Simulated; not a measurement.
# Os2P4, LDA with spin-orbit coupling: a self-consistent calculation at fixed positions

Program: an electronic-structure code (development build), plane waves with its own PAW datasets. The cell is strained, with displaced atoms. It was generated, and needn't be a real material. It carries a charge of -2 e.

## Input

Lengths are in Å, energies in eV and positions fractional. Keys for the starting density, mixing and convergence are left out.

```yaml
crystal:
  lattice:
    - [5.120189, -0.010449, -0.005224]
    - [-0.012072, 5.946098, 0.007842]
    - [-0.002984, 0.003877, 2.938069]
  atoms:
    - { symbol: Os, position: [0.005084, 0.995825, 0.026397] }
    - { symbol: Os, position: [0.524807, 0.523669, 0.416467] }
    - { symbol: P, position: [0.144521, 0.390271, 0.000987] }
    - { symbol: P, position: [0.822912, 0.614213, 0.022279] }
    - { symbol: P, position: [0.633254, 0.139755, 0.431418] }
    - { symbol: P, position: [0.352816, 0.876012, 0.473994] }
kpoints:
  mp_grid: { grid: [4, 3, 6], shift: [0.0, 0.5, 0.5] }
magnetization:
  noncollinear: true
  spin_orbit: true
scf:
  occupations: { method: gaussian, width: 0.2958 }
hamiltonian:
  pseudopotentials: { kind: paw_fr }
  xc: lda
total_charge: -2
basis:
  ecutwfc: 420
```

## Result

- Free energy: -25167.9485 eV per cell, -4194.6581 eV per atom (its zero depends on the PAW datasets)
- Energy extrapolated to zero smearing: -25167.8892 eV per cell
- Valence electrons: 54
- k-points at the start of the run: 36
- Spin: spinor wavefunctions, with every site's spin moment under 0.01 μB

Electrons near each atom are the smooth valence density's integral over a sphere (radii in Å: Os 1.40, P 1.39). The spheres may overlap, only waves up to 11 Å⁻¹ are summed, and the values aren't ionic charges.

| Atom | Electrons |
|---|---|
| Os 1 | 15.38 |
| Os 2 | 15.95 |
| P 3 | 5.15 |
| P 4 | 6.08 |
| P 5 | 5.22 |
| P 6 | 5.45 |

Long-wave Fourier components of the smooth valence density, as the integral over the cell of the density times exp(-iG·r), in electrons:

| h k l | d, Å | Re | Im |
|---|---|---|---|
| 0 1 0 | 5.946 | -0.52 | 2.23 |
| 1 0 0 | 5.120 | -0.57 | 1.82 |
| 1 -1 0 | 3.888 | 18.1 | -1.17 |
| 1 1 0 | 3.872 | 17.7 | -3.98 |
| 0 2 0 | 2.973 | 18.0 | -2.19 |
| 0 0 1 | 2.938 | 1.28 | -7.32 |
| 0 1 1 | 2.637 | 11.4 | 1.52 |
| 0 1 -1 | 2.631 | 10.4 | -3.06 |
| 1 -2 0 | 2.576 | -3.49 | -2.25 |
| 1 2 0 | 2.567 | 4.84 | 3.65 |
| 2 0 0 | 2.560 | 13.3 | -3.19 |
| 1 0 -1 | 2.550 | 15.7 | -3.93 |
| 1 0 1 | 2.546 | 17.5 | 1.85 |
| 2 -1 0 | 2.355 | 2.71 | 1.06 |

This state isn't known to be the ground state.
